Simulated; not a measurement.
# Co2Mo3Si4Al2B2, r2SCAN: a self-consistent calculation at fixed positions

Program: an electronic-structure code (development build), plane waves with its own PAW datasets. The cell is a stack of two films. It was generated, and needn't be a real material.

## Input

Lengths are in Å, energies in eV and positions fractional. Keys for the starting density, mixing and convergence are left out.

```yaml
crystal:
  lattice:
    - [3.322583, 0.004054, 0.002475]
    - [0.004165, 3.438101, -0.013544]
    - [0.011174, -0.059519, 15.009246]
  atoms:
    - { symbol: Co, position: [0.8529, 0.896999, 0.296016] }
    - { symbol: Co, position: [0.384224, 0.399145, 0.450852] }
    - { symbol: Mo, position: [0.364724, 0.92922, 0.101558] }
    - { symbol: Si, position: [0.869284, 0.909149, 0.50943] }
    - { symbol: Si, position: [0.379611, 0.415761, 0.232522] }
    - { symbol: Si, position: [0.882599, 0.418892, 0.03781] }
    - { symbol: Si, position: [0.879515, 0.405855, 0.158668] }
    - { symbol: Mo, position: [0.24025, 0.734931, 0.619437] }
    - { symbol: Mo, position: [0.73652, 0.722573, 0.765584] }
    - { symbol: Al, position: [0.228293, 0.23266, 0.860029] }
    - { symbol: Al, position: [0.749943, 0.723944, 0.948257] }
    - { symbol: B, position: [0.246971, 0.229196, 0.724551] }
    - { symbol: B, position: [0.747202, 0.234946, 0.668253] }
kpoints:
  mp_grid: { grid: [5, 5, 2], shift: [0.0, 0.0, 0.5] }
magnetization:
  spin_polarized: false
scf:
  occupations: { method: fermi_dirac }
  lower_state_search: "off"
hamiltonian:
  pseudopotentials: { kind: paw }
  xc: r2scan
basis:
  ecutwfc: 500
```

## Result

- Free energy: -29102.8146 eV per cell, -2238.6780 eV per atom (its zero depends on the PAW datasets)
- Energy extrapolated to zero smearing: -29102.6709 eV per cell
- Valence electrons: 104
- k-points at the start of the run: 25
- Spin: not polarised

Electrons near each atom are the smooth valence density's integral over a sphere (radii in Å: Co 1.39, Mo 1.40, Si 1.40, Al 1.40, B 1.15). The spheres may overlap, only waves up to 11 Å⁻¹ are summed, and the values aren't ionic charges.

| Atom | Electrons |
|---|---|
| Co 1 | 16.37 |
| Co 2 | 16.35 |
| Mo 3 | 13.14 |
| Si 4 | 3.75 |
| Si 5 | 4.32 |
| Si 6 | 4.81 |
| Si 7 | 5.24 |
| Mo 8 | 13.02 |
| Mo 9 | 12.95 |
| Al 10 | 2.47 |
| Al 11 | 2.99 |
| B 12 | 3.23 |
| B 13 | 3.09 |

Long-wave Fourier components of the smooth valence density, as its integral over the cell times exp(-iG·r), in electrons:

| h k l | d, Å | Re | Im |
|---|---|---|---|
| 0 0 1 | 15.009 | -13.5 | -5.62 |
| 0 0 2 | 7.504 | -8.95 | -9.00 |
| 0 0 3 | 5.003 | 1.30 | -13.8 |
| 0 0 4 | 3.752 | 4.94 | -6.23 |
| 0 1 0 | 3.438 | 2.96 | 16.5 |
| 0 1 -1 | 3.357 | 15.5 | 12.6 |
| 0 1 1 | 3.345 | 5.23 | -8.49 |
| 1 0 0 | 3.323 | -5.56 | -2.60 |
| 1 0 1 | 3.245 | 4.40 | 5.73 |
| 1 0 -1 | 3.243 | 1.20 | 8.92 |
| 0 1 -2 | 3.135 | -20.1 | -9.72 |
| 0 1 2 | 3.116 | -5.19 | -20.6 |
| 1 0 2 | 3.040 | -26.7 | -20.1 |
| 1 0 -2 | 3.036 | 0.72 | -24.1 |

This state isn't known to be the ground state.
